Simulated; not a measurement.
# P2Y2, revPBE0: a self-consistent calculation at fixed positions

Program: an electronic-structure code (development build), plane waves with its own PAW datasets. The cell is strained, with displaced atoms. It was generated, and needn't be a real material.

## Input

Lengths are in Å, energies in eV and positions fractional. Keys for the starting density, mixing and convergence are left out.

```yaml
crystal:
  lattice:
    - [-2.744876, -0.013152, 2.772082]
    - [2.738861, 0.193196, 2.766067]
    - [0.206348, 5.78562, 0.180044]
  atoms:
    - { symbol: P, position: [0.982507, 0.010438, 0.009625] }
    - { symbol: P, position: [0.498181, 0.489742, 0.503884] }
    - { symbol: "Y", position: [0.02501, 0.991455, 0.471943] }
    - { symbol: "Y", position: [0.494883, 0.512674, 0.984941] }
kpoints:
  mp_grid: { grid: [3, 3, 2], shift: [0, 0, 0] }
magnetization:
  spin_polarized: false
scf:
  occupations: { method: fermi_dirac }
hamiltonian:
  pseudopotentials: { kind: paw }
  xc: revpbe0
basis:
  ecutwfc: 420
```

## Result

The hybrid ran on the mesh above. Its free energy and density were then corrected to a 5×5×3 mesh, by adding the change that a revPBE run showed between the two meshes.

- Free energy: -9231.9338 eV per cell, -2307.9834 eV per atom (its zero depends on the PAW datasets)
- Valence electrons: 32
- k-points at the start of the run: 10
- Spin: not polarised

Electrons near each atom are the smooth valence density's integral over a sphere (radii in Å: P 1.39, Y 1.40). The spheres may overlap, only waves up to 11 Å⁻¹ are summed, and the values aren't ionic charges.

| Atom | Electrons |
|---|---|
| P 1 | 4.74 |
| P 2 | 4.73 |
| Y 3 | 8.90 |
| Y 4 | 8.87 |

Long-wave Fourier components of the smooth valence density, as its integral over the cell times exp(-iG·r), in electrons:

| h k l | d, Å | Re | Im |
|---|---|---|---|
| 0 0 1 | 5.765 | 0.08 | -0.85 |
| 1 0 0 | 3.901 | -0.08 | -1.00 |
| 0 1 0 | 3.879 | 0.02 | 0.52 |
| 0 1 1 | 3.373 | -6.92 | -1.67 |
| 1 0 -1 | 3.242 | -6.68 | 2.72 |
| 1 0 1 | 3.220 | -6.91 | -0.74 |
| 0 1 -1 | 3.083 | -6.72 | 1.79 |
| 0 0 2 | 2.882 | 13.0 | 2.32 |
| 1 1 0 | 2.765 | 12.4 | -0.50 |
| 1 -1 0 | 2.736 | 12.1 | -0.23 |
| 1 1 1 | 2.557 | 0.01 | -0.22 |
| 1 -1 -1 | 2.545 | 0.28 | 1.96 |
| 1 1 -1 | 2.433 | 0.12 | 0.55 |
| 0 1 2 | 2.429 | -0.32 | 0.93 |

This state isn't known to be the ground state.
